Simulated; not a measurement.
# BaSm2CoO5, a composed functional: a self-consistent calculation at fixed positions

Program: an electronic-structure code (development build), plane waves with its own PAW datasets. The cell is a slab in vacuum. It was generated, and needn't be a real material.

## Input

Lengths are in Å, energies in eV and positions fractional. Keys for the starting density, mixing and convergence are left out.

```yaml
crystal:
  lattice:
    - [6.897349, 0.0, 0.0]
    - [0.682412, -8.535097, 0.0]
    - [0.0, 0.0, 19.07920439]
  atoms:
    - { symbol: Ba, position: [0.745387, 0.728903, 0.54830625] }
    - { symbol: Sm, position: [0.139826, 0.430834, 0.50045589] }
    - { symbol: Sm, position: [0.625399, 0.334832, 0.46502749] }
    - { symbol: Co, position: [0.22044, 0.749545, 0.55448876] }
    - { symbol: O, position: [0.664259, 0.067741, 0.53217269] }
    - { symbol: O, position: [0.311961, 0.189766, 0.46859787] }
    - { symbol: O, position: [0.123735, 0.685068, 0.44551124] }
    - { symbol: O, position: [0.417875, 0.567821, 0.51517152] }
    - { symbol: O, position: [0.373955, 0.855886, 0.49249109] }
kpoints:
  mp_grid: { grid: [3, 2, 1], shift: [0.5, 0.5, 0.0] }
magnetization:
  spin_polarized: false
scf:
  occupations: { method: fermi_dirac }
  lower_state_search: "off"
hamiltonian:
  pseudopotentials: { kind: paw }
  xc: { exchange: { rpbe: 0.36, b88: 0.64 }, correlation: pbe }
efield:
  axis: 3
  dipole_correction: true
  amplitude: -0.041
basis:
  ecutwfc: 420
```

## Result

- Free energy: -30460.8883 eV per cell, -3384.5431 eV per atom (its zero depends on the PAW datasets)
- Energy extrapolated to zero smearing: -30460.0195 eV per cell
- Valence electrons: 89
- k-points at the start of the run: 3
- Spin: not polarised

Electrons near each atom are the smooth valence density's integral over a sphere (radii in Å: Ba 1.40, Sm 1.40, Co 1.39, O 0.95). The spheres may overlap, only waves up to 11 Å⁻¹ are summed, and the values aren't ionic charges.

| Atom | Electrons |
|---|---|
| Ba 1 | 7.32 |
| Sm 2 | 13.73 |
| Sm 3 | 13.60 |
| Co 4 | 16.40 |
| O 5 | 5.33 |
| O 6 | 5.39 |
| O 7 | 5.36 |
| O 8 | 5.52 |
| O 9 | 5.34 |

Long-wave Fourier components of the smooth valence density, as its integral over the cell times exp(-iG·r), in electrons:

| h k l | d, Å | Re | Im |
|---|---|---|---|
| 0 0 1 | 19.079 | -85.4 | 3.42 |
| 0 0 2 | 9.540 | 75.3 | -5.99 |
| 0 1 0 | 8.535 | -17.6 | 10.7 |
| 0 1 1 | 7.791 | 8.14 | -7.55 |
| 0 1 -1 | 7.791 | 26.0 | -11.3 |
| 1 0 0 | 6.875 | -8.43 | -20.6 |
| 1 0 1 | 6.468 | 9.95 | 20.9 |
| 1 0 -1 | 6.468 | 6.88 | 18.8 |
| 0 1 2 | 6.361 | 0.77 | 2.36 |
| 0 1 -2 | 6.361 | -32.1 | 9.37 |
| 0 0 3 | 6.360 | -60.8 | 7.21 |
| 1 0 2 | 5.578 | -11.2 | -19.8 |
| 1 0 -2 | 5.578 | -5.42 | -15.8 |
| 1 1 0 | 5.576 | 11.1 | 16.6 |

This state isn't known to be the ground state.
